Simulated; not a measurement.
# C4O8Rb4, PBE: a self-consistent calculation at fixed positions

Program: an electronic-structure code (development build), plane waves with its own PAW datasets. The cell is disordered. It was generated, and needn't be a real material.

## Input

Lengths are in Å, energies in eV and positions fractional. Keys for the starting density, mixing and convergence are left out.

```yaml
crystal:
  lattice:
    - [7.029127, -0.957429, 0.353828]
    - [-0.14995, 6.533943, 0.784561]
    - [-0.850042, -0.947533, 6.172581]
  atoms:
    - { symbol: C, position: [0.583754, 0.042984, 0.543695] }
    - { symbol: C, position: [0.765718, 0.293488, 0.491128] }
    - { symbol: C, position: [0.034452, 0.424653, 0.319327] }
    - { symbol: C, position: [0.025854, 0.508968, 0.619519] }
    - { symbol: O, position: [0.248992, 0.592184, 0.217319] }
    - { symbol: O, position: [0.240438, 0.373253, 0.679639] }
    - { symbol: O, position: [0.797563, 0.032914, 0.372449] }
    - { symbol: O, position: [0.5153, 0.752777, 0.48321] }
    - { symbol: O, position: [0.639558, 0.509074, 0.618813] }
    - { symbol: O, position: [0.303527, 0.481017, 0.961942] }
    - { symbol: O, position: [0.873573, 0.715306, 0.719357] }
    - { symbol: O, position: [0.487313, 0.702551, 0.794893] }
    - { symbol: Rb, position: [0.169352, 0.915032, 0.488474] }
    - { symbol: Rb, position: [0.733297, 0.640424, 0.150631] }
    - { symbol: Rb, position: [0.948677, 0.189514, 0.921983] }
    - { symbol: Rb, position: [0.445918, 0.101337, 0.026206] }
kpoints:
  mp_grid: { grid: [3, 3, 3], shift: [0.5, 0.0, 0.0] }
magnetization:
  spin_polarized: false
scf:
  occupations: { method: fermi_dirac }
  lower_state_search: "off"
hamiltonian:
  pseudopotentials: { kind: paw }
  xc: pbe
basis:
  ecutwfc: 420
```

## Result

- Free energy: -18574.7956 eV per cell, -1160.9247 eV per atom (its zero depends on the PAW datasets)
- Energy extrapolated to zero smearing: -18574.6002 eV per cell
- Valence electrons: 100
- k-points at the start of the run: 14
- Spin: not polarised

Electrons near each atom are the smooth valence density's integral over a sphere (radii in Å: C 1.06, O 0.95, Rb 1.40). The spheres may overlap, only waves up to 11 Å⁻¹ are summed, and the values aren't ionic charges.

| Atom | Electrons |
|---|---|
| C 1 | 3.12 |
| C 2 | 3.13 |
| C 3 | 3.13 |
| C 4 | 3.12 |
| O 5 | 5.30 |
| O 6 | 5.30 |
| O 7 | 5.39 |
| O 8 | 5.25 |
| O 9 | 5.20 |
| O 10 | 5.27 |
| O 11 | 5.29 |
| O 12 | 5.21 |
| Rb 13 | 7.50 |
| Rb 14 | 7.48 |
| Rb 15 | 7.49 |
| Rb 16 | 7.45 |

Long-wave Fourier components of the smooth valence density, as the integral over the cell of the density times exp(-iG·r), in electrons:

| h k l | d, Å | Re | Im |
|---|---|---|---|
| 1 0 0 | 7.005 | -3.65 | 2.01 |
| 0 1 0 | 6.503 | -11.3 | 6.79 |
| 0 0 1 | 6.284 | -9.45 | 6.85 |
| 1 -1 0 | 5.176 | 1.92 | 14.8 |
| 1 0 -1 | 4.849 | -4.05 | -4.79 |
| 0 1 -1 | 4.611 | -4.84 | -1.63 |
| 1 0 1 | 4.524 | -1.25 | -8.43 |
| 1 1 0 | 4.440 | -3.53 | -3.10 |
| 0 1 1 | 4.432 | -3.08 | -13.0 |
| 1 -1 -1 | 4.035 | 4.27 | -5.36 |
| 1 -1 1 | 3.957 | 5.73 | 11.5 |
| 1 1 -1 | 3.754 | -9.65 | 7.21 |
| 1 1 1 | 3.510 | -0.76 | 1.58 |
| 2 0 0 | 3.502 | -4.86 | 2.62 |

This state isn't known to be the ground state.
